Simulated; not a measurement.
# Tl2O2CaP2, a composed functional: a self-consistent calculation at fixed positions

Program: an electronic-structure code (development build), plane waves with its own PAW datasets. The cell is a known structure type with other elements put in, then strained and with its atoms displaced. It was generated, and needn't be a real material.

## Input

Lengths are in Å, energies in eV and positions fractional. Keys for the starting density, mixing and convergence are left out.

```yaml
crystal:
  lattice:
    - [2.726397, 5.071513, 0.087332]
    - [-2.906817, 5.175679, 0.042276]
    - [0.066714, 0.110799, 8.348488]
  atoms:
    - { symbol: Tl, position: [0.643346, 0.694387, 0.683754] }
    - { symbol: Tl, position: [0.349065, 0.304397, 0.291689] }
    - { symbol: O, position: [0.651112, 0.629049, 0.44167] }
    - { symbol: O, position: [0.349139, 0.306187, 0.540562] }
    - { symbol: Ca, position: [0.00473, 0.968611, 0.002634] }
    - { symbol: P, position: [0.658409, 0.717748, 0.261982] }
    - { symbol: P, position: [0.332875, 0.31621, 0.751843] }
kpoints:
  mp_grid: { grid: [2, 2, 1], shift: [0, 0, 0] }
magnetization:
  spin_polarized: false
scf:
  occupations: { method: fermi_dirac, width: 0.0527 }
hamiltonian:
  pseudopotentials: { kind: paw }
  xc:
    exchange: hjs_pbesol
    correlation: pbesol
    exx: { coeff: 0.263, omega: 0.207 }
basis:
  ecutwfc: 420
```

## Result

The hybrid ran on the mesh above. Its free energy and density were then corrected to a 4×4×2 mesh, by adding the change that a PBEsol run showed between the two meshes.

- Free energy: -27091.7154 eV per cell, -3870.2451 eV per atom (its zero depends on the PAW datasets)
- Valence electrons: 58
- k-points at the start of the run: 4
- Spin: not polarised

Electrons near each atom are the smooth valence density's integral over a sphere (radii in Å: Tl 1.40, O 0.95, Ca 1.40, P 1.39). The spheres may overlap, only waves up to 11 Å⁻¹ are summed, and the values aren't ionic charges.

| Atom | Electrons |
|---|---|
| Tl 1 | 11.25 |
| Tl 2 | 11.25 |
| O 3 | 5.83 |
| O 4 | 5.69 |
| Ca 5 | 8.12 |
| P 6 | 5.13 |
| P 7 | 4.46 |

Long-wave Fourier components of the smooth valence density, as its integral over the cell times exp(-iG·r), in electrons:

| h k l | d, Å | Re | Im |
|---|---|---|---|
| 0 0 1 | 8.346 | -10.4 | -1.29 |
| 1 1 0 | 5.120 | -12.4 | 0.59 |
| 0 1 0 | 5.011 | -7.36 | 0.52 |
| 1 0 0 | 4.859 | -14.5 | -0.65 |
| 1 1 1 | 4.416 | 21.4 | 3.69 |
| 1 1 -1 | 4.314 | 6.67 | 2.62 |
| 0 1 -1 | 4.300 | 22.0 | 0.95 |
| 0 1 1 | 4.292 | 5.82 | 1.35 |
| 1 0 1 | 4.249 | 10.1 | -0.96 |
| 0 0 2 | 4.173 | -4.74 | -0.95 |
| 1 0 -1 | 4.151 | 22.3 | -1.46 |
| 1 1 2 | 3.277 | 9.36 | 0.69 |
| 0 1 -2 | 3.210 | 2.74 | 1.86 |
| 1 0 2 | 3.209 | 12.9 | 1.05 |

This state isn't known to be the ground state.
